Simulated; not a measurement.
# Na4C8N8Ag4, PBE: a self-consistent calculation at fixed positions

Program: an electronic-structure code (development build), plane waves with its own PAW datasets. The cell is a crystal's, with a point defect. It was generated, and needn't be a real material.

## Input

Lengths are in Å, energies in eV and positions fractional. Keys for the starting density, mixing and convergence are left out.

```yaml
crystal:
  lattice:
    - [3.280942, 5.683678, 0.026446]
    - [3.305235, -1.908904, -0.019051]
    - [-2.629613, -1.995711, -17.390894]
  atoms:
    - { symbol: Na, position: [0.59284, 0.655026, 0.252703] }
    - { symbol: Na, position: [0.102154, 0.155653, 0.250568] }
    - { symbol: Na, position: [0.895542, 0.84332, 0.7437] }
    - { symbol: Na, position: [0.402137, 0.371529, 0.754673] }
    - { symbol: C, position: [0.349702, 0.944179, 0.890368] }
    - { symbol: C, position: [0.855785, 0.445838, 0.904704] }
    - { symbol: C, position: [0.004428, 0.19367, 0.611169] }
    - { symbol: C, position: [0.502433, 0.717047, 0.610017] }
    - { symbol: C, position: [0.154868, 0.565782, 0.109545] }
    - { symbol: C, position: [0.654656, 0.083521, 0.108748] }
    - { symbol: C, position: [0.481759, 0.326421, 0.397435] }
    - { symbol: "N", position: [0.997065, 0.79521, 0.391118] }
    - { symbol: Ag, position: [0.500325, 0.532369, 0.493258] }
    - { symbol: Ag, position: [0.00914, 0.977873, 0.499421] }
    - { symbol: Ag, position: [0.009409, 0.480909, 0.004345] }
    - { symbol: Ag, position: [0.493878, 0.011168, 0.997763] }
    - { symbol: "N", position: [0.261976, 0.873798, 0.828006] }
    - { symbol: "N", position: [0.753748, 0.372781, 0.823649] }
    - { symbol: "N", position: [0.03173, 0.312437, 0.676575] }
    - { symbol: "N", position: [0.517418, 0.832641, 0.670251] }
    - { symbol: "N", position: [0.249401, 0.646984, 0.169675] }
    - { symbol: C, position: [0.747162, 0.127809, 0.170344] }
    - { symbol: "N", position: [0.477908, 0.139588, 0.321948] }
    - { symbol: "N", position: [0.976533, 0.688413, 0.328898] }
kpoints:
  mp_grid: { grid: [3, 5, 1], shift: [0.0, 0.5, 0.5] }
magnetization:
  spin_polarized: false
scf:
  occupations: { method: fermi_dirac }
  lower_state_search: "off"
hamiltonian:
  pseudopotentials: { kind: paw }
  xc: pbe
total_charge: 2
basis:
  ecutwfc: 420
```

## Result

- Free energy: -41379.8793 eV per cell, -1724.1616 eV per atom (its zero depends on the PAW datasets)
- Energy extrapolated to zero smearing: -41379.7155 eV per cell
- Valence electrons: 182
- k-points at the start of the run: 8
- Spin: not polarised

Electrons near each atom are the smooth valence density's integral over a sphere (radii in Å: Na 1.40, C 1.06, N 1.02, Ag 1.40). The spheres may overlap, only waves up to 11 Å⁻¹ are summed, and the values aren't ionic charges.

| Atom | Electrons |
|---|---|
| Na 1 | 8.27 |
| Na 2 | 8.23 |
| Na 3 | 8.22 |
| Na 4 | 8.23 |
| C 5 | 4.63 |
| C 6 | 3.74 |
| C 7 | 4.42 |
| C 8 | 4.76 |
| C 9 | 4.69 |
| C 10 | 4.39 |
| C 11 | 3.87 |
| N 12 | 5.50 |
| Ag 13 | 18.34 |
| Ag 14 | 18.09 |
| Ag 15 | 18.38 |
| Ag 16 | 18.10 |
| N 17 | 5.27 |
| N 18 | 4.61 |
| N 19 | 5.20 |
| N 20 | 5.41 |
| N 21 | 5.30 |
| C 22 | 4.31 |
| N 23 | 4.69 |
| N 24 | 5.42 |

Long-wave Fourier components of the smooth valence density, as its integral over the cell times exp(-iG·r), in electrons:

| h k l | d, Å | Re | Im |
|---|---|---|---|
| 0 0 1 | 17.385 | -1.12 | -0.76 |
| 0 0 2 | 8.692 | 23.1 | 2.16 |
| 1 0 0 | 6.460 | -0.18 | -4.62 |
| 1 0 -1 | 6.437 | 0.27 | -0.62 |
| 0 0 3 | 5.795 | 2.35 | -4.33 |
| 1 0 1 | 5.734 | -1.85 | -1.77 |
| 1 0 -2 | 5.687 | 1.05 | 1.21 |
| 1 0 2 | 4.796 | 1.04 | -3.74 |
| 1 0 -3 | 4.750 | 1.56 | 3.49 |
| 0 0 4 | 4.346 | 57.1 | 2.50 |
| 1 0 3 | 3.979 | 2.58 | 0.12 |
| 1 0 -4 | 3.942 | -0.82 | 0.63 |
| 0 1 0 | 3.808 | 0.63 | 5.34 |
| 0 1 -1 | 3.774 | -2.62 | -9.53 |

This state isn't known to be the ground state.
